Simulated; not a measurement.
# Li2La2Ti2O8, r2SCAN: a self-consistent calculation at fixed positions

Program: an electronic-structure code (development build), plane waves with its own PAW datasets. The cell is a slab in vacuum. It was generated, and needn't be a real material.

## Input

Lengths are in Å, energies in eV and positions fractional. Keys for the starting density, mixing and convergence are left out.

```yaml
crystal:
  lattice:
    - [11.985251, 0.0, 0.0]
    - [-0.012617, -3.741802, 0.0]
    - [0.0, 0.0, 14.049735]
  atoms:
    - { symbol: Li, position: [0.991332, 0.025258, 0.066065] }
    - { symbol: Li, position: [0.987164, 0.495565, 0.196215] }
    - { symbol: La, position: [0.395749, 0.524298, 0.06568] }
    - { symbol: La, position: [0.612855, 0.004268, 0.204326] }
    - { symbol: Ti, position: [0.795904, 0.494881, 0.079377] }
    - { symbol: Ti, position: [0.200979, 0.973298, 0.21059] }
    - { symbol: O, position: [0.776735, 0.974085, 0.045296] }
    - { symbol: O, position: [0.726981, 0.507137, 0.208022] }
    - { symbol: O, position: [0.242354, 0.470829, 0.209884] }
    - { symbol: O, position: [0.230049, 0.985248, 0.069928] }
    - { symbol: O, position: [0.570378, 0.551866, 0.07665] }
    - { symbol: O, position: [0.415106, 0.962626, 0.200784] }
    - { symbol: O, position: [0.94261, 0.499173, 0.063605] }
    - { symbol: O, position: [0.057668, 0.975326, 0.214843] }
kpoints:
  mp_grid: { grid: [2, 5, 1], shift: [0.0, 0.5, 0.0] }
magnetization:
  spin_polarized: false
scf:
  occupations: { method: fermi_dirac, width: 0.1073 }
  lower_state_search: "off"
hamiltonian:
  pseudopotentials: { kind: paw }
  xc: r2scan
basis:
  ecutwfc: 500
```

## Result

- Free energy: -22513.8550 eV per cell, -1608.1325 eV per atom (its zero depends on the PAW datasets)
- Energy extrapolated to zero smearing: -22513.8513 eV per cell
- Valence electrons: 100
- k-points at the start of the run: 6
- Spin: not polarised

Electrons near each atom are the smooth valence density's integral over a sphere (radii in Å: Li 1.40, La 1.40, Ti 1.40, O 0.95). The spheres may overlap, only waves up to 11 Å⁻¹ are summed, and the values aren't ionic charges.

| Atom | Electrons |
|---|---|
| Li 1 | 3.10 |
| Li 2 | 3.10 |
| La 3 | 8.28 |
| La 4 | 8.27 |
| Ti 5 | 11.79 |
| Ti 6 | 11.91 |
| O 7 | 5.70 |
| O 8 | 5.72 |
| O 9 | 5.71 |
| O 10 | 5.58 |
| O 11 | 5.69 |
| O 12 | 5.58 |
| O 13 | 5.75 |
| O 14 | 5.77 |

Long-wave Fourier components of the smooth valence density, as the integral over the cell of the density times exp(-iG·r), in electrons:

| h k l | d, Å | Re | Im |
|---|---|---|---|
| 0 0 1 | 14.050 | 57.2 | -67.2 |
| 1 0 0 | 11.985 | -1.43 | 0.07 |
| 1 0 1 | 9.118 | -5.89 | 7.87 |
| 1 0 -1 | 9.118 | 4.83 | 5.09 |
| 0 0 2 | 7.025 | -9.44 | -57.2 |
| 1 0 2 | 6.061 | 3.76 | 15.5 |
| 1 0 -2 | 6.061 | -1.38 | 12.9 |
| 2 0 0 | 5.993 | -15.7 | -1.10 |
| 2 0 1 | 5.512 | -16.5 | 19.1 |
| 2 0 -1 | 5.512 | -0.02 | -2.87 |
| 0 0 3 | 4.683 | -17.7 | -10.0 |
| 2 0 2 | 4.559 | 5.29 | 26.9 |
| 2 0 -2 | 4.559 | 0.57 | 10.7 |
| 1 0 3 | 4.362 | 16.8 | 8.02 |

This state isn't known to be the ground state.
